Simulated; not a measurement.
# Te3Pb3MgZnAg2, PBE: a self-consistent calculation at fixed positions

Program: an electronic-structure code (development build), plane waves with its own PAW datasets. The cell is a stack of two films. It was generated, and needn't be a real material.

## Input

Lengths are in Å, energies in eV and positions fractional. Keys for the starting density, mixing and convergence are left out.

```yaml
crystal:
  lattice:
    - [4.600223, 0.058581, -0.047138]
    - [2.249379, -4.042129, 0.013017]
    - [-0.161437, -0.14468, 15.722255]
  atoms:
    - { symbol: Te, position: [0.249219, 0.219872, 0.178344] }
    - { symbol: Te, position: [0.599744, 0.566206, 0.424022] }
    - { symbol: Te, position: [0.899576, 0.91513, 0.664632] }
    - { symbol: Pb, position: [0.58176, 0.57034, 0.06273] }
    - { symbol: Pb, position: [0.901657, 0.913118, 0.296097] }
    - { symbol: Pb, position: [0.260336, 0.242353, 0.538573] }
    - { symbol: Mg, position: [0.617983, 0.668252, 0.829194] }
    - { symbol: Zn, position: [0.282187, 0.354685, 0.953519] }
    - { symbol: Ag, position: [0.938597, 0.027104, 0.891587] }
    - { symbol: Ag, position: [0.266271, 0.354806, 0.772225] }
kpoints:
  mp_grid: { grid: [5, 5, 2], shift: [0.0, 0.5, 0.5] }
magnetization:
  spin_polarized: false
scf:
  occupations: { method: fermi_dirac }
  lower_state_search: "off"
hamiltonian:
  pseudopotentials: { kind: paw }
  xc: pbe
basis:
  ecutwfc: 420
```

## Result

- Free energy: -77084.3891 eV per cell, -7708.4389 eV per atom (its zero depends on the PAW datasets)
- Energy extrapolated to zero smearing: -77084.3402 eV per cell
- Valence electrons: 150
- k-points at the start of the run: 25
- Spin: not polarised

Electrons near each atom are the smooth valence density's integral over a sphere (radii in Å: Te 1.40, Pb 1.40, Mg 1.40, Zn 1.40, Ag 1.40). The spheres may overlap, only waves up to 11 Å⁻¹ are summed, and the values aren't ionic charges.

| Atom | Electrons |
|---|---|
| Te 1 | 14.08 |
| Te 2 | 14.08 |
| Te 3 | 14.04 |
| Pb 4 | 11.93 |
| Pb 5 | 11.86 |
| Pb 6 | 11.87 |
| Mg 7 | 8.87 |
| Zn 8 | 11.11 |
| Ag 9 | 18.00 |
| Ag 10 | 18.01 |

Long-wave Fourier components of the smooth valence density, as its integral over the cell times exp(-iG·r), in electrons:

| h k l | d, Å | Re | Im |
|---|---|---|---|
| 0 0 1 | 15.718 | 13.5 | 19.5 |
| 0 0 2 | 7.859 | -7.23 | 16.1 |
| 0 0 3 | 5.239 | -13.1 | 1.60 |
| 0 1 0 | 4.070 | -2.69 | -16.5 |
| 1 0 0 | 4.047 | 3.43 | -10.6 |
| 1 1 0 | 3.962 | -5.46 | 12.5 |
| 0 1 1 | 3.957 | 2.07 | -5.95 |
| 1 0 -1 | 3.945 | -5.00 | -16.2 |
| 0 0 4 | 3.929 | -4.16 | 5.69 |
| 0 1 -1 | 3.923 | -7.48 | -10.4 |
| 1 0 1 | 3.894 | 5.47 | 2.52 |
| 1 1 -1 | 3.849 | 21.1 | 1.35 |
| 1 1 1 | 3.834 | -14.0 | -1.27 |
| 0 1 2 | 3.641 | -21.6 | -5.16 |

This state isn't known to be the ground state.
